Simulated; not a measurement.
# S4Nb2Cr2, PBE: a self-consistent calculation at fixed positions

Program: an electronic-structure code (development build), plane waves with its own PAW datasets. The cell is a known structure type with other elements put in, at an estimated volume. It was generated, and needn't be a real material.

## Input

Lengths are in Å, energies in eV and positions fractional. Keys for the starting density, mixing and convergence are left out.

```yaml
crystal:
  lattice:
    - [3.16907638, 0.0, 0.0]
    - [-1.5845387, 2.74450256, 0.0]
    - [0.0, 0.0, 16.5604268]
  atoms:
    - { symbol: S, position: [0.0, 0.0, 0.16] }
    - { symbol: S, position: [0.0, 0.0, 0.66] }
    - { symbol: S, position: [0.0, 0.0, 0.34] }
    - { symbol: S, position: [0.0, 0.0, 0.84] }
    - { symbol: Nb, position: [0.3333, 0.6667, 0.25], spin: 1, spin_axis: [0.44721, 0.0, 0.89443] }
    - { symbol: Nb, position: [0.6666, 0.3333, 0.75], spin: 1, spin_axis: [0.44721, 0.0, -0.89443] }
    - { symbol: Cr, position: [0.0, 0.0, 0.0], spin: 3, spin_axis: [0.44721, 0.0, 0.89443] }
    - { symbol: Cr, position: [0.0, 0.0, 0.5], spin: 3, spin_axis: [0.44721, 0.0, -0.89443] }
kpoints:
  mp_grid: { grid: [7, 7, 1], shift: [0.0, 0.0, 0.5] }
magnetization:
  noncollinear: true
  spin_orbit: false
scf:
  occupations: { method: fermi_dirac }
hamiltonian:
  pseudopotentials: { kind: paw }
  xc: pbe
basis:
  ecutwfc: 420
```

## Result

- Free energy: -19471.1663 eV per cell, -2433.8958 eV per atom (its zero depends on the PAW datasets)
- Energy extrapolated to zero smearing: -19471.1002 eV per cell
- Valence electrons: 78
- k-points at the start of the run: 16
- Spin: spinor wavefunctions
- Total spin moment of the cell: about (8.4, 0.0, 0.0) μB

Electrons near each atom are the smooth valence density's integral over a sphere (radii in Å: S 1.32, Nb 1.40, Cr 1.40). The spheres may overlap, only waves up to 11 Å⁻¹ are summed, and the values aren't ionic charges. The spin moments are the program's own, under a smooth weight round each atom that overlaps its neighbours', so an atom can show some of a neighbour's spin and they needn't add up to the total.

| Atom | Electrons | Spin moment (x, y, z), μB |
|---|---|---|
| S 1 | 5.70 | -0.02, 0.00, 0.00 |
| S 2 | 5.70 | -0.02, 0.00, 0.00 |
| S 3 | 5.70 | -0.02, 0.00, 0.00 |
| S 4 | 5.70 | -0.02, 0.00, 0.00 |
| Nb 5 | 12.01 | -0.03, 0.00, 0.00 |
| Nb 6 | 12.01 | -0.03, 0.00, 0.00 |
| Cr 7 | 12.79 | 3.47, 0.00, 0.03 |
| Cr 8 | 12.79 | 3.47, 0.00, -0.03 |

Long-wave Fourier components of the smooth valence density, as its integral over the cell times exp(-iG·r), in electrons:

| h k l | d, Å | Re | Im |
|---|---|---|---|
| 0 0 2 | 8.280 | -6.57 | 0.00 |
| 0 0 4 | 4.140 | 30.1 | 0.00 |
| 0 0 6 | 2.760 | 14.2 | 0.00 |
| 0 1 0 | 2.744 | 20.4 | 0.00 |
| 1 -1 0 | 2.744 | 20.4 | 0.00 |
| 1 0 0 | 2.744 | 20.4 | 0.00 |
| 0 1 1 | 2.708 | 10.5 | 0.00 |
| 0 1 -1 | 2.708 | -10.5 | 0.00 |
| 1 -1 1 | 2.708 | 10.5 | 0.00 |
| 1 -1 -1 | 2.708 | -10.5 | 0.00 |
| 1 0 1 | 2.708 | -10.5 | 0.00 |
| 1 0 -1 | 2.708 | 10.5 | 0.00 |
| 0 1 2 | 2.605 | 19.3 | 0.00 |
| 0 1 -2 | 2.605 | 19.3 | 0.00 |

This state isn't known to be the ground state.
